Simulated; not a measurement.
# Ru4S8, a composed functional: a self-consistent calculation at fixed positions

Program: an electronic-structure code (development build), plane waves with its own PAW datasets. The cell is a known structure type with other elements put in, at an estimated volume. It was generated, and needn't be a real material.

## Input

Lengths are in Å, energies in eV and positions fractional. Keys for the starting density, mixing and convergence are left out.

```yaml
crystal:
  lattice:
    - [5.596422, 0.0, 0.0]
    - [0.0, 5.596422, 0.0]
    - [0.0, 0.0, 5.596422]
  atoms:
    - { symbol: Ru, position: [0.0, 0.0, 0.0] }
    - { symbol: Ru, position: [0.5, 0.0, 0.5] }
    - { symbol: Ru, position: [0.5, 0.5, 0.0] }
    - { symbol: Ru, position: [0.0, 0.5, 0.5] }
    - { symbol: S, position: [0.38, 0.38, 0.38] }
    - { symbol: S, position: [0.12, 0.62, 0.88] }
    - { symbol: S, position: [0.88, 0.12, 0.62] }
    - { symbol: S, position: [0.62, 0.88, 0.12] }
    - { symbol: S, position: [0.62, 0.62, 0.62] }
    - { symbol: S, position: [0.88, 0.38, 0.12] }
    - { symbol: S, position: [0.12, 0.88, 0.38] }
    - { symbol: S, position: [0.38, 0.12, 0.88] }
kpoints:
  mp_grid: { grid: [3, 3, 3], shift: [0.5, 0.5, 0.5] }
magnetization:
  spin_polarized: false
scf:
  occupations: { method: fermi_dirac, width: 0.0477 }
  lower_state_search: "off"
hamiltonian:
  pseudopotentials: { kind: paw }
  xc: { exchange: r2scan, correlation: pbe }
basis:
  ecutwfc: 500
```

## Result

- Free energy: -30816.3103 eV per cell, -2568.0259 eV per atom (its zero depends on the PAW datasets)
- Energy extrapolated to zero smearing: -30816.3103 eV per cell
- Valence electrons: 112
- k-points at the start of the run: 4
- Spin: not polarised

Electrons near each atom are the smooth valence density's integral over a sphere (radii in Å: Ru 1.40, S 1.32). The spheres may overlap, only waves up to 11 Å⁻¹ are summed, and the values aren't ionic charges.

| Atom | Electrons |
|---|---|
| Ru 1 | 15.66 |
| Ru 2 | 15.66 |
| Ru 3 | 15.66 |
| Ru 4 | 15.66 |
| S 5 | 5.65 |
| S 6 | 5.65 |
| S 7 | 5.65 |
| S 8 | 5.65 |
| S 9 | 5.65 |
| S 10 | 5.65 |
| S 11 | 5.65 |
| S 12 | 5.65 |

Long-wave Fourier components of the smooth valence density, as its integral over the cell times exp(-iG·r), in electrons:

| h k l | d, Å | Re | Im |
|---|---|---|---|
| 1 1 1 | 3.231 | 32.4 | 0.00 |
| 1 1 -1 | 3.231 | 32.4 | 0.00 |
| 1 -1 1 | 3.231 | 32.4 | 0.00 |
| 1 -1 -1 | 3.231 | 32.4 | 0.00 |
| 0 0 2 | 2.798 | 37.4 | 0.00 |
| 0 2 0 | 2.798 | 37.4 | 0.00 |
| 2 0 0 | 2.798 | 37.4 | 0.00 |
| 0 2 1 | 2.503 | 9.50 | 0.00 |
| 0 2 -1 | 2.503 | -9.50 | 0.00 |
| 1 0 2 | 2.503 | 9.50 | 0.00 |
| 1 0 -2 | 2.503 | -9.50 | 0.00 |
| 2 1 0 | 2.503 | 9.50 | 0.00 |
| 2 -1 0 | 2.503 | -9.50 | 0.00 |
| 1 1 2 | 2.285 | -5.48 | 0.00 |

This state isn't known to be the ground state.
